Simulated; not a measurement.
# Br8C4, a composed functional: a self-consistent calculation at fixed positions

Program: an electronic-structure code (development build), plane waves with its own PAW datasets. The cell is a slab in vacuum. It was generated, and needn't be a real material.

## Input

Lengths are in Å, energies in eV and positions fractional. Keys for the starting density, mixing and convergence are left out.

```yaml
crystal:
  lattice:
    - [8.121959, 0.0, 0.0]
    - [0.018625, 4.473406, 0.0]
    - [0.0, 0.0, 23.38983356]
  atoms:
    - { symbol: Br, position: [0.991168, 0.00986, 0.53057658] }
    - { symbol: Br, position: [0.05114, 0.468407, 0.59997708] }
    - { symbol: Br, position: [0.50444, 0.992594, 0.52866801] }
    - { symbol: Br, position: [0.497822, 0.496178, 0.60655789] }
    - { symbol: Br, position: [0.219079, 0.02007, 0.45301089] }
    - { symbol: Br, position: [0.76302, 0.500249, 0.36340575] }
    - { symbol: Br, position: [0.792396, 0.979366, 0.4464166] }
    - { symbol: Br, position: [0.258101, 0.42431, 0.37663348] }
    - { symbol: C, position: [0.265698, 0.585407, 0.50673841] }
    - { symbol: C, position: [0.771004, 0.00034, 0.62729728] }
    - { symbol: C, position: [0.710763, 0.465125, 0.50798704] }
    - { symbol: C, position: [0.279738, 0.916974, 0.63659425] }
kpoints:
  mp_grid: { grid: [3, 4, 1], shift: [0.0, 0.5, 0.0] }
magnetization:
  spin_polarized: false
scf:
  occupations: { method: gaussian, width: 0.2211 }
  lower_state_search: "off"
hamiltonian:
  pseudopotentials: { kind: paw }
  xc: { exchange: pbe, correlation: lyp }
efield:
  axis: 3
  dipole_correction: true
  amplitude: 0.293
basis:
  ecutwfc: 420
```

## Result

- Free energy: -23239.0057 eV per cell, -1936.5838 eV per atom (its zero depends on the PAW datasets)
- Energy extrapolated to zero smearing: -23238.8277 eV per cell
- Valence electrons: 72
- k-points at the start of the run: 6
- Spin: not polarised

Electrons near each atom are the smooth valence density's integral over a sphere (radii in Å: Br 1.40, C 1.06). The spheres may overlap, only waves up to 11 Å⁻¹ are summed, and the values aren't ionic charges.

| Atom | Electrons |
|---|---|
| Br 1 | 5.99 |
| Br 2 | 5.87 |
| Br 3 | 5.89 |
| Br 4 | 5.84 |
| Br 5 | 5.98 |
| Br 6 | 5.85 |
| Br 7 | 5.86 |
| Br 8 | 5.91 |
| C 9 | 2.98 |
| C 10 | 2.84 |
| C 11 | 2.91 |
| C 12 | 2.85 |

Long-wave Fourier components of the smooth valence density, as its integral over the cell times exp(-iG·r), in electrons:

| h k l | d, Å | Re | Im |
|---|---|---|---|
| 0 0 1 | 23.390 | -60.2 | 2.60 |
| 0 0 2 | 11.695 | 32.3 | -4.74 |
| 1 0 0 | 8.122 | 1.15 | -1.64 |
| 0 0 3 | 7.797 | -4.82 | 5.55 |
| 1 0 1 | 7.673 | 0.54 | -0.02 |
| 1 0 -1 | 7.673 | -2.92 | 3.13 |
| 1 0 2 | 6.671 | -0.62 | 1.18 |
| 1 0 -2 | 6.671 | 2.98 | -3.50 |
| 0 0 4 | 5.848 | -8.87 | -4.28 |
| 1 0 3 | 5.625 | -0.65 | -1.80 |
| 1 0 -3 | 5.625 | -1.02 | 2.37 |
| 1 0 4 | 4.745 | 1.56 | 2.11 |
| 1 0 -4 | 4.745 | -1.53 | -0.53 |
| 0 0 5 | 4.678 | 6.76 | 1.34 |

This state isn't known to be the ground state.
